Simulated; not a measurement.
# O3TiSm, r2SCAN: a self-consistent calculation at fixed positions

Program: an electronic-structure code (development build), plane waves with its own PAW datasets. The cell is a known structure type with other elements put in, at an estimated volume. It was generated, and needn't be a real material.

## Input

Lengths are in Å, energies in eV and positions fractional. Keys for the starting density, mixing and convergence are left out.

```yaml
crystal:
  lattice:
    - [3.86515012, 0.0, 0.0]
    - [0.0, 3.86515012, 0.0]
    - [0.0, 0.0, 3.86515012]
  atoms:
    - { symbol: O, position: [0.5, 0.5, 0.0], spin: 0.0 }
    - { symbol: O, position: [0.0, 0.5, 0.5], spin: 0.0 }
    - { symbol: O, position: [0.5, 0.0, 0.5], spin: 0.0 }
    - { symbol: Ti, position: [0.5, 0.5, 0.5], spin: 1.0 }
    - { symbol: Sm, position: [0.0, 0.0, 0.0], spin: -5.0 }
kpoints:
  mp_grid: { grid: [5, 5, 5], shift: [0.0, 0.0, 0.0] }
magnetization:
  spin_polarized: true
scf:
  occupations: { method: fermi_dirac, width: 0.018 }
hamiltonian:
  pseudopotentials: { kind: paw }
  xc: r2scan
basis:
  ecutwfc: 500
```

## Result

- Free energy: -12477.9058 eV per cell, -2495.5812 eV per atom (its zero depends on the PAW datasets)
- Energy extrapolated to zero smearing: -12477.9024 eV per cell
- Valence electrons: 46
- k-points at the start of the run: 63 (the crystal's symmetry wasn't imposed)
- Spin: collinear
- Total spin moment of the cell: about -5.8 μB

Electrons near each atom are the smooth valence density's integral over a sphere (radii in Å: O 0.95, Ti 1.40, Sm 1.40). The spheres may overlap, only waves up to 11 Å⁻¹ are summed, and the values aren't ionic charges. The spin moments are the program's own, from other spheres that don't overlap.

| Atom | Electrons | Spin moment, μB |
|---|---|---|
| O 1 | 5.80 | 0.02 |
| O 2 | 5.80 | 0.02 |
| O 3 | 5.80 | 0.02 |
| Ti 4 | 12.30 | -0.05 |
| Sm 5 | 13.70 | -5.59 |

Long-wave Fourier components of the smooth valence density, as the integral over the cell of the density times exp(-iG·r), in electrons:

| h k l | d, Å | Re | Im |
|---|---|---|---|
| 0 0 1 | 3.865 | -2.91 | 0.00 |
| 0 1 0 | 3.865 | -2.92 | 0.00 |
| 1 0 0 | 3.865 | -2.92 | 0.00 |
| 0 1 1 | 2.733 | 10.4 | 0.00 |
| 0 1 -1 | 2.733 | 10.4 | 0.00 |
| 1 0 1 | 2.733 | 10.4 | 0.00 |
| 1 0 -1 | 2.733 | 10.4 | 0.00 |
| 1 1 0 | 2.733 | 10.4 | 0.00 |
| 1 -1 0 | 2.733 | 10.4 | 0.00 |
| 1 1 1 | 2.232 | 11.3 | 0.00 |
| 1 1 -1 | 2.232 | 11.3 | 0.00 |
| 1 -1 1 | 2.232 | 11.3 | 0.00 |
| 1 -1 -1 | 2.232 | 11.3 | 0.00 |
| 0 0 2 | 1.933 | 18.2 | 0.00 |

This state isn't known to be the ground state. An open f shell has many self-consistent states, and a run often ends in a higher one.
